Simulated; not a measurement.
# Pd4Al6La2, r2SCAN +U: a self-consistent calculation at fixed positions

Program: an electronic-structure code (development build), plane waves with its own PAW datasets. The cell is a crystal's, with a point defect. It was generated, and needn't be a real material.

## Input

Lengths are in Å, energies in eV and positions fractional. Keys for the starting density, mixing and convergence are left out.

```yaml
crystal:
  lattice:
    - [5.449038, -0.144022, 0.155225]
    - [-2.849246, 4.717492, -0.0691]
    - [0.238224, 0.015085, 8.322178]
  atoms:
    - { symbol: Pd, position: [0.340074, 0.67299, 0.007382] }
    - { symbol: Pd, position: [0.339944, 0.662598, 0.50728] }
    - { symbol: Al, position: [0.687941, 0.348089, 0.995578] }
    - { symbol: Pd, position: [0.667334, 0.336721, 0.496785] }
    - { symbol: La, position: [0.004557, 3.3e-05, 0.992031] }
    - { symbol: La, position: [0.006812, 0.994584, 0.495497] }
    - { symbol: Pd, position: [0.513923, 0.994296, 0.248475] }
    - { symbol: Al, position: [0.495923, 0.998694, 0.739693] }
    - { symbol: Al, position: [0.525031, 0.510591, 0.239802] }
    - { symbol: Al, position: [0.489053, 0.490387, 0.742798] }
    - { symbol: Al, position: [0.999406, 0.490491, 0.254851] }
    - { symbol: Al, position: [0.984622, 0.496036, 0.747622] }
kpoints:
  mp_grid: { grid: [4, 4, 2], shift: [0.5, 0.5, 0.5] }
magnetization:
  spin_polarized: false
scf:
  occupations: { method: fermi_dirac }
  lower_state_search: "off"
hamiltonian:
  pseudopotentials: { kind: paw }
  xc: r2scan
  hubbard:
    projectors: all-electron-ortho-atomic
    sites: [{ species: Pd, l: d, u: 2.97, j: 0.45 }]
basis:
  ecutwfc: 500
```

## Result

- Free energy: -43720.3361 eV per cell, -3643.3613 eV per atom (its zero depends on the PAW datasets)
- Energy extrapolated to zero smearing: -43720.2563 eV per cell
- Valence electrons: 112
- k-points at the start of the run: 16
- Spin: not polarised

Electrons near each atom are the smooth valence density's integral over a sphere (radii in Å: Pd 1.40, Al 1.40, La 1.40). The spheres may overlap, only waves up to 11 Å⁻¹ are summed, and the values aren't ionic charges.

| Atom | Electrons |
|---|---|
| Pd 1 | 17.62 |
| Pd 2 | 17.64 |
| Al 3 | 2.39 |
| Pd 4 | 17.67 |
| La 5 | 8.27 |
| La 6 | 8.22 |
| Pd 7 | 17.63 |
| Al 8 | 2.38 |
| Al 9 | 2.30 |
| Al 10 | 2.33 |
| Al 11 | 2.39 |
| Al 12 | 2.43 |

Eigenvalues of the Hubbard occupation matrices (for one spin):

- Pd 1 4d: 0.93 0.93 0.94 0.95 0.95
- Pd 2 4d: 0.92 0.93 0.95 0.95 0.95
- Pd 4 4d: 0.93 0.93 0.94 0.95 0.95
- Pd 7 4d: 0.92 0.93 0.95 0.96 0.96

Long-wave Fourier components of the smooth valence density, as the integral over the cell of the density times exp(-iG·r), in electrons:

| h k l | d, Å | Re | Im |
|---|---|---|---|
| 0 0 1 | 8.312 | -14.6 | -14.6 |
| 1 -1 0 | 4.804 | -24.8 | 12.9 |
| 0 1 0 | 4.641 | 0.70 | 12.6 |
| 1 0 0 | 4.585 | -26.5 | -9.65 |
| 1 -1 1 | 4.248 | 7.13 | 24.6 |
| 0 0 2 | 4.156 | 35.6 | -1.71 |
| 1 0 1 | 4.105 | 8.13 | 2.13 |
| 1 -1 -1 | 4.076 | 3.89 | -1.92 |
| 0 1 1 | 4.062 | 7.97 | -1.32 |
| 0 1 -1 | 4.042 | 7.03 | 24.0 |
| 1 0 -1 | 3.931 | 4.70 | -23.8 |
| 1 -1 2 | 3.220 | 6.47 | 10.1 |
| 1 0 2 | 3.161 | -0.27 | -8.75 |
| 0 1 2 | 3.105 | -17.9 | 11.2 |

This state isn't known to be the ground state.
